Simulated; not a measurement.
# Se4CdP2, PBE: a self-consistent calculation at fixed positions

Program: an electronic-structure code (development build), plane waves with its own PAW datasets. The cell is a known structure type with other elements put in, at an estimated volume. It was generated, and needn't be a real material.

## Input

Lengths are in Å, energies in eV and positions fractional. Keys for the starting density, mixing and convergence are left out.

```yaml
crystal:
  lattice:
    - [0.0, 5.641537, 0.0]
    - [5.641537, 0.0, 0.0]
    - [2.820769, 2.820769, -5.774648]
  atoms:
    - { symbol: Se, position: [0.367, 0.407, 0.726] }
    - { symbol: Se, position: [0.593, 0.093, 0.274] }
    - { symbol: Se, position: [0.907, 0.867, 0.726] }
    - { symbol: Se, position: [0.133, 0.633, 0.274] }
    - { symbol: Cd, position: [0.0, 0.0, 0.0] }
    - { symbol: P, position: [0.75, 0.25, 0.5] }
    - { symbol: P, position: [0.5, 0.5, 0.0] }
kpoints:
  mp_grid: { grid: [4, 4, 3], shift: [0.5, 0.5, 0.0] }
magnetization:
  spin_polarized: false
scf:
  occupations: { method: gaussian, width: 0.0541 }
  lower_state_search: "off"
hamiltonian:
  pseudopotentials: { kind: paw }
  xc: pbe
basis:
  ecutwfc: 420
```

## Result

- Free energy: -31641.2043 eV per cell, -4520.1720 eV per atom (its zero depends on the PAW datasets)
- Energy extrapolated to zero smearing: -31641.2043 eV per cell
- Valence electrons: 94
- k-points at the start of the run: 24
- Spin: not polarised

Electrons near each atom are the smooth valence density's integral over a sphere (radii in Å: Se 1.40, Cd 1.40, P 1.39). The spheres may overlap, only waves up to 11 Å⁻¹ are summed, and the values aren't ionic charges.

| Atom | Electrons |
|---|---|
| Se 1 | 14.96 |
| Se 2 | 14.96 |
| Se 3 | 14.96 |
| Se 4 | 14.96 |
| Cd 5 | 18.92 |
| P 6 | 4.19 |
| P 7 | 4.15 |

Long-wave Fourier components of the smooth valence density, as its integral over the cell times exp(-iG·r), in electrons:

| h k l | d, Å | Re | Im |
|---|---|---|---|
| 0 0 1 | 5.775 | 9.08 | 0.00 |
| 0 1 1 | 5.069 | 13.7 | -1.90 |
| 1 0 1 | 5.069 | 13.7 | 1.90 |
| 0 1 0 | 5.069 | 13.7 | 1.90 |
| 1 0 0 | 5.069 | 13.7 | -1.90 |
| 1 -1 0 | 3.989 | 14.8 | 0.00 |
| 1 1 1 | 3.989 | 14.8 | 0.00 |
| 1 -1 1 | 3.282 | 18.3 | 44.7 |
| 1 -1 -1 | 3.282 | 18.3 | -44.7 |
| 1 1 2 | 3.282 | 18.3 | -44.7 |
| 1 1 0 | 3.282 | 18.3 | 44.7 |
| 0 1 2 | 3.180 | 12.1 | -4.75 |
| 1 0 2 | 3.180 | 12.1 | 4.75 |
| 0 1 -1 | 3.180 | 12.1 | 4.75 |

This state isn't known to be the ground state.
